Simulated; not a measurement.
# N4H8CrCl2, a composed functional: a self-consistent calculation at fixed positions

Program: an electronic-structure code (development build), plane waves with its own PAW datasets. The cell is a known structure type with other elements put in, at an estimated volume. It was generated, and needn't be a real material.

## Input

Lengths are in Å, energies in eV and positions fractional. Keys for the starting density, mixing and convergence are left out.

```yaml
crystal:
  lattice:
    - [4.56930816, 4.03085478, 0.0]
    - [4.56930816, -4.03085478, 0.0]
    - [1.15385043, 0.0, -4.16065681]
  atoms:
    - { symbol: "N", position: [0.2477, 0.8489, 0.6113] }
    - { symbol: "N", position: [0.1511, 0.7523, 0.3887] }
    - { symbol: "N", position: [0.7523, 0.1511, 0.3887] }
    - { symbol: "N", position: [0.8489, 0.2477, 0.6113] }
    - { symbol: H, position: [0.33, 0.988, 0.48] }
    - { symbol: H, position: [0.012, 0.67, 0.52] }
    - { symbol: H, position: [0.67, 0.012, 0.52] }
    - { symbol: H, position: [0.988, 0.33, 0.48] }
    - { symbol: Cr, position: [0.0, 0.0, 0.0] }
    - { symbol: Cl, position: [0.283, 0.283, 0.0] }
    - { symbol: Cl, position: [0.717, 0.717, 0.0] }
    - { symbol: H, position: [0.367, 0.729, 0.703] }
    - { symbol: H, position: [0.271, 0.633, 0.297] }
    - { symbol: H, position: [0.633, 0.271, 0.297] }
    - { symbol: H, position: [0.729, 0.367, 0.703] }
kpoints:
  mp_grid: { grid: [3, 3, 4], shift: [0.0, 0.0, 0.5] }
magnetization:
  spin_polarized: false
scf:
  occupations: { method: fermi_dirac }
  lower_state_search: "off"
hamiltonian:
  pseudopotentials: { kind: paw }
  xc:
    exchange: { pbe: { weight: 1.0, kappa: 0.802, mu: 0.2711 } }
    correlation: lda
basis:
  ecutwfc: 420
```

## Result

- Free energy: -7346.6520 eV per cell, -489.7768 eV per atom (its zero depends on the PAW datasets)
- Energy extrapolated to zero smearing: -7346.4699 eV per cell
- Valence electrons: 56
- k-points at the start of the run: 12
- Spin: not polarised

Electrons near each atom are the smooth valence density's integral over a sphere (radii in Å: N 1.02, H 0.66, Cr 1.40, Cl 1.28). The spheres may overlap, only waves up to 11 Å⁻¹ are summed, and the values aren't ionic charges.

| Atom | Electrons |
|---|---|
| N 1 | 5.42 |
| N 2 | 5.42 |
| N 3 | 5.42 |
| N 4 | 5.42 |
| H 5 | 0.93 |
| H 6 | 0.93 |
| H 7 | 0.93 |
| H 8 | 0.93 |
| Cr 9 | 13.02 |
| Cl 10 | 6.24 |
| Cl 11 | 6.24 |
| H 12 | 0.93 |
| H 13 | 0.93 |
| H 14 | 0.93 |
| H 15 | 0.93 |

Long-wave Fourier components of the smooth valence density, as its integral over the cell times exp(-iG·r), in electrons:

| h k l | d, Å | Re | Im |
|---|---|---|---|
| 0 1 0 | 5.946 | 14.9 | 0.00 |
| 1 0 0 | 5.946 | 14.9 | 0.00 |
| 1 1 0 | 4.403 | 16.6 | 0.00 |
| 0 0 1 | 4.161 | 5.22 | 0.00 |
| 1 -1 0 | 4.031 | 4.46 | 0.00 |
| 0 1 1 | 3.741 | 5.36 | 0.00 |
| 1 0 1 | 3.741 | 5.36 | 0.00 |
| 1 1 1 | 3.532 | 0.09 | 0.00 |
| 0 1 -1 | 3.152 | 4.14 | 0.00 |
| 1 0 -1 | 3.152 | 4.14 | 0.00 |
| 0 2 0 | 2.973 | -6.68 | 0.00 |
| 2 0 0 | 2.973 | -6.68 | 0.00 |
| 1 -1 1 | 2.895 | 25.5 | 0.00 |
| 1 -1 -1 | 2.895 | 25.5 | 0.00 |

This state isn't known to be the ground state.
